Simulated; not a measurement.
# Co4N2, HSE06: a self-consistent calculation at fixed positions

Program: an electronic-structure code (development build), plane waves with its own PAW datasets. The cell is strained, with displaced atoms. It was generated, and needn't be a real material.

## Input

Lengths are in Å, energies in eV and positions fractional. Keys for the starting density, mixing and convergence are left out.

```yaml
crystal:
  lattice:
    - [2.77031, -0.005327, -0.014036]
    - [-0.008597, 4.489826, 0.024438]
    - [-0.021368, 0.023052, 4.208218]
  atoms:
    - { symbol: Co, position: [0.897884, 0.331155, 0.307325] }
    - { symbol: Co, position: [0.492303, 0.23028, 0.797884] }
    - { symbol: Co, position: [0.056158, 0.71496, 0.775813] }
    - { symbol: Co, position: [0.437118, 0.812351, 0.248903] }
    - { symbol: "N", position: [0.088098, 0.962724, 0.023242] }
    - { symbol: "N", position: [0.50689, 0.476787, 0.519608] }
kpoints:
  mp_grid: { grid: [5, 3, 3], shift: [0, 0, 0] }
magnetization:
  spin_polarized: false
scf:
  occupations: { method: fermi_dirac }
hamiltonian:
  pseudopotentials: { kind: paw }
  xc: hse06
basis:
  ecutwfc: 420
```

## Result

The hybrid ran on the mesh above. Its free energy and density were then corrected to a 6×4×4 mesh, by adding the change that a PBE run showed between the two meshes.

- Free energy: -21256.8781 eV per cell, -3542.8130 eV per atom (its zero depends on the PAW datasets)
- Valence electrons: 78
- k-points at the start of the run: 23
- Spin: not polarised

Electrons near each atom are the smooth valence density's integral over a sphere (radii in Å: Co 1.39, N 1.02). The spheres may overlap, only waves up to 11 Å⁻¹ are summed, and the values aren't ionic charges.

| Atom | Electrons |
|---|---|
| Co 1 | 18.17 |
| Co 2 | 18.13 |
| Co 3 | 18.32 |
| Co 4 | 18.53 |
| N 5 | 5.89 |
| N 6 | 5.68 |

Long-wave Fourier components of the smooth valence density, as its integral over the cell times exp(-iG·r), in electrons:

| h k l | d, Å | Re | Im |
|---|---|---|---|
| 0 1 0 | 4.490 | -3.04 | 0.88 |
| 0 0 1 | 4.208 | 1.63 | 0.03 |
| 0 1 1 | 3.087 | 10.0 | 2.51 |
| 0 1 -1 | 3.054 | 7.17 | 4.75 |
| 1 0 0 | 2.770 | -2.68 | -3.72 |
| 1 -1 0 | 2.361 | -20.2 | -10.4 |
| 1 1 0 | 2.354 | 6.27 | -0.75 |
| 1 0 -1 | 2.325 | -5.92 | -5.52 |
| 1 0 1 | 2.303 | 5.84 | -3.58 |
| 0 2 0 | 2.245 | -28.2 | 11.3 |
| 0 0 2 | 2.104 | -31.0 | 14.2 |
| 1 -1 -1 | 2.072 | -26.7 | -16.4 |
| 1 1 -1 | 2.057 | 37.2 | 8.55 |
| 1 1 1 | 2.052 | -38.8 | 5.31 |

This state isn't known to be the ground state.
